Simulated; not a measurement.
# NdBi2O4Br, PBE: a self-consistent calculation at fixed positions

Program: an electronic-structure code (development build), plane waves with its own PAW datasets. The cell matches entry 1526511 of the Crystallography Open Database, at 0.983 times its volume per atom.

## Input

Lengths are in Å, energies in eV and positions fractional. Keys for the starting density, mixing and convergence are left out.

```yaml
crystal:
  lattice:
    - [3.905036, 0.0, 0.0]
    - [0.0, 3.905036, 0.0]
    - [0.0, 0.0, 9.166271]
  atoms:
    - { symbol: Nd, position: [0.0, 0.0, 0.0] }
    - { symbol: Bi, position: [0.5, 0.5, 0.7242] }
    - { symbol: Bi, position: [0.5, 0.5, 0.2758] }
    - { symbol: O, position: [0.5, 0.0, 0.839] }
    - { symbol: O, position: [0.0, 0.5, 0.839] }
    - { symbol: O, position: [0.5, 0.0, 0.161] }
    - { symbol: O, position: [0.0, 0.5, 0.161] }
    - { symbol: Br, position: [0.0, 0.0, 0.5] }
kpoints:
  mp_grid: { grid: [5, 5, 2], shift: [0.5, 0.5, 0.5] }
magnetization:
  spin_polarized: false
scf:
  occupations: { method: fermi_dirac }
  lower_state_search: "off"
hamiltonian:
  pseudopotentials: { kind: paw }
  xc: pbe
basis:
  ecutwfc: 420
```

## Result

- Free energy: -37180.6226 eV per cell, -4647.5778 eV per atom (its zero depends on the PAW datasets)
- Energy extrapolated to zero smearing: -37180.3132 eV per cell
- Valence electrons: 75
- k-points at the start of the run: 6
- Spin: not polarised

Electrons near each atom are the smooth valence density's integral over a sphere (radii in Å: Nd 1.40, Bi 1.40, O 0.95, Br 1.40). The spheres may overlap, only waves up to 11 Å⁻¹ are summed, and the values aren't ionic charges.

| Atom | Electrons |
|---|---|
| Nd 1 | 11.54 |
| Bi 2 | 12.77 |
| Bi 3 | 12.77 |
| O 4 | 5.70 |
| O 5 | 5.70 |
| O 6 | 5.70 |
| O 7 | 5.70 |
| Br 8 | 6.07 |

Long-wave Fourier components of the smooth valence density, as its integral over the cell times exp(-iG·r), in electrons:

| h k l | d, Å | Re | Im |
|---|---|---|---|
| 0 0 1 | 9.166 | 14.2 | 0.00 |
| 0 0 2 | 4.583 | -15.5 | 0.00 |
| 0 1 0 | 3.905 | -6.74 | 0.00 |
| 1 0 0 | 3.905 | -6.74 | 0.00 |
| 0 1 1 | 3.593 | 7.31 | 0.00 |
| 0 1 -1 | 3.593 | 7.31 | 0.00 |
| 1 0 1 | 3.593 | 7.31 | 0.00 |
| 1 0 -1 | 3.593 | 7.31 | 0.00 |
| 0 0 3 | 3.055 | -6.97 | 0.00 |
| 0 1 2 | 2.972 | 24.0 | 0.00 |
| 0 1 -2 | 2.972 | 24.0 | 0.00 |
| 1 0 2 | 2.972 | 24.0 | 0.00 |
| 1 0 -2 | 2.972 | 24.0 | 0.00 |
| 1 1 0 | 2.761 | 5.50 | 0.00 |

This state isn't known to be the ground state.
